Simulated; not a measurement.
# Se8V4Bi, a composed functional: a self-consistent calculation at fixed positions

Program: an electronic-structure code (development build), plane waves with its own PAW datasets. The cell is a crystal's, with a point defect. It was generated, and needn't be a real material.

## Input

Lengths are in Å, energies in eV and positions fractional. Keys for the starting density, mixing and convergence are left out.

```yaml
crystal:
  lattice:
    - [-0.001603, 3.540484, -0.002392]
    - [9.383145, -1.774486, -0.014988]
    - [2.222032, 0.004964, -8.826567]
  atoms:
    - { symbol: Se, position: [0.23347, 0.514948, 0.662233] }
    - { symbol: Se, position: [0.754118, 0.481846, 0.340557] }
    - { symbol: Se, position: [0.563047, 0.171767, 0.684783] }
    - { symbol: Se, position: [0.404376, 0.832125, 0.310502] }
    - { symbol: V, position: [0.133265, 0.29488, 0.501433] }
    - { symbol: V, position: [0.833733, 0.696769, 0.498735] }
    - { symbol: Bi, position: [0.004587, 0.995729, 0.996446] }
    - { symbol: Se, position: [0.670896, 0.320747, 0.998097] }
    - { symbol: Se, position: [0.32981, 0.680449, 0.002256] }
    - { symbol: V, position: [0.786668, 0.582936, 0.852119] }
    - { symbol: V, position: [0.219632, 0.420586, 0.147015] }
    - { symbol: Se, position: [0.929577, 0.853055, 0.683648] }
    - { symbol: Se, position: [0.08606, 0.145215, 0.314671] }
kpoints:
  mp_grid: { grid: [5, 2, 2], shift: [0.0, 0.0, 0.5] }
magnetization:
  spin_polarized: false
scf:
  occupations: { method: methfessel_paxton, width: 0.0109 }
  lower_state_search: "off"
hamiltonian:
  pseudopotentials: { kind: paw }
  xc: { exchange: r2scan, correlation: pbe }
basis:
  ecutwfc: 500
```

## Result

- Free energy: -67903.1712 eV per cell, -5223.3209 eV per atom (its zero depends on the PAW datasets)
- Energy extrapolated to zero smearing: -67903.1711 eV per cell
- Valence electrons: 195
- k-points at the start of the run: 10
- Spin: not polarised

Electrons near each atom are the smooth valence density's integral over a sphere (radii in Å: Se 1.40, V 1.40, Bi 1.40). The spheres may overlap, only waves up to 11 Å⁻¹ are summed, and the values aren't ionic charges.

| Atom | Electrons |
|---|---|
| Se 1 | 15.13 |
| Se 2 | 15.15 |
| Se 3 | 15.01 |
| Se 4 | 14.96 |
| V 5 | 11.97 |
| V 6 | 11.93 |
| Bi 7 | 12.46 |
| Se 8 | 15.10 |
| Se 9 | 15.12 |
| V 10 | 12.06 |
| V 11 | 12.05 |
| Se 12 | 14.93 |
| Se 13 | 14.93 |

Long-wave Fourier components of the smooth valence density, as its integral over the cell times exp(-iG·r), in electrons:

| h k l | d, Å | Re | Im |
|---|---|---|---|
| 0 1 0 | 9.095 | -25.0 | 0.08 |
| 0 0 1 | 8.823 | -5.75 | 0.23 |
| 0 1 1 | 7.291 | -10.9 | 0.82 |
| 0 1 -1 | 5.674 | 6.11 | 1.40 |
| 0 2 0 | 4.547 | -7.42 | 0.38 |
| 0 2 1 | 4.520 | 27.2 | 0.76 |
| 0 1 2 | 4.418 | -18.1 | 0.20 |
| 0 0 2 | 4.411 | 3.72 | -0.18 |
| 0 2 -1 | 3.689 | -4.12 | 1.59 |
| 0 2 2 | 3.646 | -7.76 | 0.48 |
| 0 1 -2 | 3.634 | -2.69 | -0.47 |
| 1 -1 0 | 3.476 | 8.49 | -3.33 |
| 1 0 0 | 3.474 | 13.5 | -2.30 |
| 1 0 1 | 3.287 | -26.2 | 0.20 |

This state isn't known to be the ground state.
